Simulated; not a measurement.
# SrCd6Ti, a composed functional: a self-consistent calculation at fixed positions

Program: an electronic-structure code (development build), plane waves with its own PAW datasets. The cell is a known structure type with other elements put in, at an estimated volume. It was generated, and needn't be a real material.

## Input

Lengths are in Å, energies in eV and positions fractional. Keys for the starting density, mixing and convergence are left out.

```yaml
crystal:
  lattice:
    - [3.521668, 2.033231, 5.750858]
    - [-3.521668, 2.033231, 5.750858]
    - [-3.521668, -6.099705, 0.0]
  atoms:
    - { symbol: Sr, position: [0.0, 0.5, 0.5] }
    - { symbol: Cd, position: [0.468, 0.724, 0.234] }
    - { symbol: Cd, position: [0.958, 0.234, 0.724] }
    - { symbol: Cd, position: [0.958, 0.234, 0.234] }
    - { symbol: Cd, position: [0.532, 0.276, 0.766] }
    - { symbol: Cd, position: [0.042, 0.766, 0.766] }
    - { symbol: Cd, position: [0.042, 0.766, 0.276] }
    - { symbol: Ti, position: [0.0, 0.0, 0.0] }
kpoints:
  mp_grid: { grid: [2, 2, 2], shift: [0, 0, 0] }
magnetization:
  spin_polarized: false
scf:
  occupations: { method: methfessel_paxton, width: 0.1013 }
hamiltonian:
  pseudopotentials: { kind: paw }
  xc: { exchange: pbe, correlation: pbe, exx: { coeff: 0.075 } }
basis:
  ecutwfc: 420
```

## Result

The hybrid ran on the mesh above. Its free energy and density were then corrected to a 4×3×3 mesh, by adding the change that a PBE run showed between the two meshes.

- Free energy: -55563.9680 eV per cell, -6945.4960 eV per atom (its zero depends on the PAW datasets)
- Valence electrons: 142
- k-points at the start of the run: 4
- Spin: not polarised

Electrons near each atom are the smooth valence density's integral over a sphere (radii in Å: Sr 1.40, Cd 1.40, Ti 1.40). The spheres may overlap, only waves up to 11 Å⁻¹ are summed, and the values aren't ionic charges.

| Atom | Electrons |
|---|---|
| Sr 1 | 8.48 |
| Cd 2 | 18.93 |
| Cd 3 | 18.93 |
| Cd 4 | 18.93 |
| Cd 5 | 18.93 |
| Cd 6 | 18.93 |
| Cd 7 | 18.93 |
| Ti 8 | 11.85 |

Long-wave Fourier components of the smooth valence density, as its integral over the cell times exp(-iG·r), in electrons:

| h k l | d, Å | Re | Im |
|---|---|---|---|
| 1 0 -1 | 5.751 | 4.04 | 0.00 |
| 0 1 0 | 5.751 | 4.04 | 0.00 |
| 0 0 1 | 5.751 | 4.03 | 0.00 |
| 1 1 0 | 5.751 | 40.5 | 0.00 |
| 1 1 -1 | 4.980 | 49.1 | 0.00 |
| 0 1 1 | 4.980 | 49.1 | 0.00 |
| 1 0 0 | 4.980 | 49.1 | 0.00 |
| 1 0 -2 | 3.522 | -15.8 | 0.00 |
| 1 -1 -1 | 3.522 | -15.8 | 0.00 |
| 0 1 -1 | 3.522 | -15.8 | 0.00 |
| 1 1 1 | 3.522 | -13.6 | 0.00 |
| 2 1 -1 | 3.522 | -13.6 | 0.00 |
| 1 2 0 | 3.522 | -13.6 | 0.00 |
| 1 1 -2 | 3.003 | -7.27 | 0.00 |

This state isn't known to be the ground state.
